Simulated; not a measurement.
# Si2CaZn2, a composed functional: a self-consistent calculation at fixed positions

Program: an electronic-structure code (development build), plane waves with its own PAW datasets. The cell is a known structure type with other elements put in, at an estimated volume. It was generated, and needn't be a real material.

## Input

Lengths are in Å, energies in eV and positions fractional. Keys for the starting density, mixing and convergence are left out.

```yaml
crystal:
  lattice:
    - [0.0, 4.137186, 0.0]
    - [4.137186, 0.0, 0.0]
    - [2.068593, 2.068593, -5.331172]
  atoms:
    - { symbol: Si, position: [0.386, 0.386, 0.228] }
    - { symbol: Si, position: [0.614, 0.614, 0.772] }
    - { symbol: Ca, position: [0.0, 0.0, 0.0] }
    - { symbol: Zn, position: [0.75, 0.25, 0.5] }
    - { symbol: Zn, position: [0.25, 0.75, 0.5] }
kpoints:
  mp_grid: { grid: [3, 3, 2], shift: [0, 0, 0] }
magnetization:
  spin_polarized: false
scf:
  occupations: { method: fermi_dirac }
hamiltonian:
  pseudopotentials: { kind: paw }
  xc: { preset: r2scan0, exx: 0.144 }
basis:
  ecutwfc: 500
```

## Result

The hybrid ran on the mesh above. Its free energy and density were then corrected to a 5×5×4 mesh, by adding the change that an r2SCAN run showed between the two meshes.

- Free energy: -9750.5719 eV per cell, -1950.1144 eV per atom (its zero depends on the PAW datasets)
- Valence electrons: 42
- k-points at the start of the run: 8
- Spin: not polarised

Electrons near each atom are the smooth valence density's integral over a sphere (radii in Å: Si 1.40, Ca 1.40, Zn 1.40). The spheres may overlap, only waves up to 11 Å⁻¹ are summed, and the values aren't ionic charges.

| Atom | Electrons |
|---|---|
| Si 1 | 3.52 |
| Si 2 | 3.52 |
| Ca 3 | 8.40 |
| Zn 4 | 11.42 |
| Zn 5 | 11.42 |

Long-wave Fourier components of the smooth valence density, as its integral over the cell times exp(-iG·r), in electrons:

| h k l | d, Å | Re | Im |
|---|---|---|---|
| 0 0 1 | 5.331 | -12.4 | 0.00 |
| 0 1 0 | 3.857 | 3.83 | 0.00 |
| 0 1 1 | 3.857 | 3.81 | 0.00 |
| 1 0 0 | 3.857 | 3.83 | 0.00 |
| 1 0 1 | 3.857 | 3.81 | 0.00 |
| 1 1 1 | 2.925 | -9.35 | 0.00 |
| 1 -1 0 | 2.925 | -9.37 | 0.00 |
| 0 1 2 | 2.696 | 5.97 | 0.00 |
| 0 1 -1 | 2.696 | 5.98 | 0.00 |
| 1 0 2 | 2.696 | 5.97 | 0.00 |
| 1 0 -1 | 2.696 | 5.98 | 0.00 |
| 0 0 2 | 2.666 | 19.2 | 0.00 |
| 1 1 0 | 2.565 | 20.4 | 0.00 |
| 1 1 2 | 2.565 | 20.4 | 0.00 |

This state isn't known to be the ground state.
